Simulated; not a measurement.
# Zn2F4, r2SCAN: a self-consistent calculation at fixed positions

Program: an electronic-structure code (development build), plane waves with its own PAW datasets. The cell is a slab in vacuum. It was generated, and needn't be a real material.

## Input

Lengths are in Å, energies in eV and positions fractional. Keys for the starting density, mixing and convergence are left out.

```yaml
crystal:
  lattice:
    - [3.229804, 0.0, 0.0]
    - [0.298251, -5.128274, 0.0]
    - [0.0, 0.0, 21.16106858]
  atoms:
    - { symbol: Zn, position: [0.977611, 0.989715, 0.44753362] }
    - { symbol: Zn, position: [0.474851, 0.49636, 0.55979737] }
    - { symbol: F, position: [0.963217, 0.63957, 0.51830705] }
    - { symbol: F, position: [0.461542, 0.779413, 0.40168104] }
    - { symbol: F, position: [0.978443, 0.227066, 0.59831896] }
    - { symbol: F, position: [0.461343, 0.163401, 0.4892972] }
kpoints:
  mp_grid: { grid: [6, 4, 1], shift: [0.5, 0.5, 0.0] }
magnetization:
  spin_polarized: false
scf:
  occupations: { method: fermi_dirac }
  lower_state_search: "off"
hamiltonian:
  pseudopotentials: { kind: paw }
  xc: r2scan
efield:
  axis: 3
  dipole_correction: true
basis:
  ecutwfc: 500
```

## Result

- Free energy: -9891.2670 eV per cell, -1648.5445 eV per atom (its zero depends on the PAW datasets)
- Energy extrapolated to zero smearing: -9891.2670 eV per cell
- Valence electrons: 52
- k-points at the start of the run: 12
- Spin: not polarised

Electrons near each atom are the smooth valence density's integral over a sphere (radii in Å: Zn 1.40, F 0.96). The spheres may overlap, only waves up to 11 Å⁻¹ are summed, and the values aren't ionic charges.

| Atom | Electrons |
|---|---|
| Zn 1 | 10.96 |
| Zn 2 | 11.01 |
| F 3 | 6.73 |
| F 4 | 6.66 |
| F 5 | 6.63 |
| F 6 | 6.72 |

Long-wave Fourier components of the smooth valence density, as its integral over the cell times exp(-iG·r), in electrons:

| h k l | d, Å | Re | Im |
|---|---|---|---|
| 0 0 1 | 21.161 | -47.5 | 0.84 |
| 0 0 2 | 10.581 | 35.4 | -1.45 |
| 0 0 3 | 7.054 | -19.8 | 1.68 |
| 0 0 4 | 5.290 | 5.11 | -1.48 |
| 0 1 0 | 5.128 | 1.39 | -0.25 |
| 0 1 1 | 4.984 | 5.84 | -7.42 |
| 0 1 -1 | 4.984 | -8.15 | 7.97 |
| 0 1 2 | 4.615 | -10.4 | 13.9 |
| 0 1 -2 | 4.615 | 11.5 | -14.6 |
| 0 0 5 | 4.232 | 5.01 | 0.93 |
| 0 1 3 | 4.148 | 10.1 | -18.2 |
| 0 1 -3 | 4.148 | -10.0 | 19.1 |
| 0 1 4 | 3.682 | -5.17 | 19.9 |
| 0 1 -4 | 3.682 | 4.45 | -21.2 |

This state isn't known to be the ground state.
